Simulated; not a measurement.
# MoCsRb2F6, PBE: a self-consistent calculation at fixed positions

Program: an electronic-structure code (development build), plane waves with its own PAW datasets. The cell is a known structure type with other elements put in, then strained and with its atoms displaced. It was generated, and needn't be a real material.

## Input

Lengths are in Å, energies in eV and positions fractional. Keys for the starting density, mixing and convergence are left out.

```yaml
crystal:
  lattice:
    - [0.156579, 4.483372, 4.499006]
    - [4.626314, -0.0237, 4.679285]
    - [4.499549, 4.536886, 0.103065]
  atoms:
    - { symbol: Mo, position: [0.984629, 0.994449, 0.019348] }
    - { symbol: Cs, position: [0.505037, 0.496857, 0.501381] }
    - { symbol: Rb, position: [0.236561, 0.247992, 0.266391] }
    - { symbol: Rb, position: [0.752918, 0.751713, 0.756952] }
    - { symbol: F, position: [0.76175, 0.227242, 0.239304] }
    - { symbol: F, position: [0.229677, 0.763625, 0.231913] }
    - { symbol: F, position: [0.228388, 0.782418, 0.766071] }
    - { symbol: F, position: [0.781059, 0.222676, 0.775461] }
    - { symbol: F, position: [0.228864, 0.225705, 0.764527] }
    - { symbol: F, position: [0.770875, 0.78369, 0.21067] }
kpoints:
  mp_grid: { grid: [4, 4, 4], shift: [0.0, 0.5, 0.0] }
magnetization:
  spin_polarized: false
scf:
  occupations: { method: fermi_dirac }
  lower_state_search: "off"
hamiltonian:
  pseudopotentials: { kind: paw }
  xc: pbe
basis:
  ecutwfc: 420
```

## Result

- Free energy: -22017.5813 eV per cell, -2201.7581 eV per atom (its zero depends on the PAW datasets)
- Energy extrapolated to zero smearing: -22017.3806 eV per cell
- Valence electrons: 83
- k-points at the start of the run: 32
- Spin: not polarised

Electrons near each atom are the smooth valence density's integral over a sphere (radii in Å: Mo 1.40, Cs 1.40, Rb 1.40, F 0.96). The spheres may overlap, only waves up to 11 Å⁻¹ are summed, and the values aren't ionic charges.

| Atom | Electrons |
|---|---|
| Mo 1 | 12.92 |
| Cs 2 | 6.92 |
| Rb 3 | 7.44 |
| Rb 4 | 7.44 |
| F 5 | 6.74 |
| F 6 | 6.72 |
| F 7 | 6.72 |
| F 8 | 6.73 |
| F 9 | 6.71 |
| F 10 | 6.76 |

Long-wave Fourier components of the smooth valence density, as its integral over the cell times exp(-iG·r), in electrons:

| h k l | d, Å | Re | Im |
|---|---|---|---|
| 0 1 0 | 5.338 | 11.4 | 0.17 |
| 1 1 1 | 5.302 | 10.6 | 0.26 |
| 0 0 1 | 5.142 | 9.51 | -1.07 |
| 1 0 0 | 5.061 | 10.7 | 1.17 |
| 1 1 0 | 4.530 | 17.0 | 1.33 |
| 1 0 1 | 4.521 | 17.0 | 1.89 |
| 0 1 1 | 4.478 | 16.8 | 1.50 |
| 1 2 1 | 3.290 | 11.0 | 0.62 |
| 0 1 -1 | 3.228 | 10.4 | 2.32 |
| 1 1 2 | 3.193 | 9.84 | 0.18 |
| 2 1 1 | 3.173 | 10.0 | 0.73 |
| 1 -1 0 | 3.170 | 9.94 | 1.12 |
| 1 0 -1 | 3.089 | 9.01 | 2.73 |
| 1 2 0 | 2.789 | 2.40 | 1.47 |

This state isn't known to be the ground state.
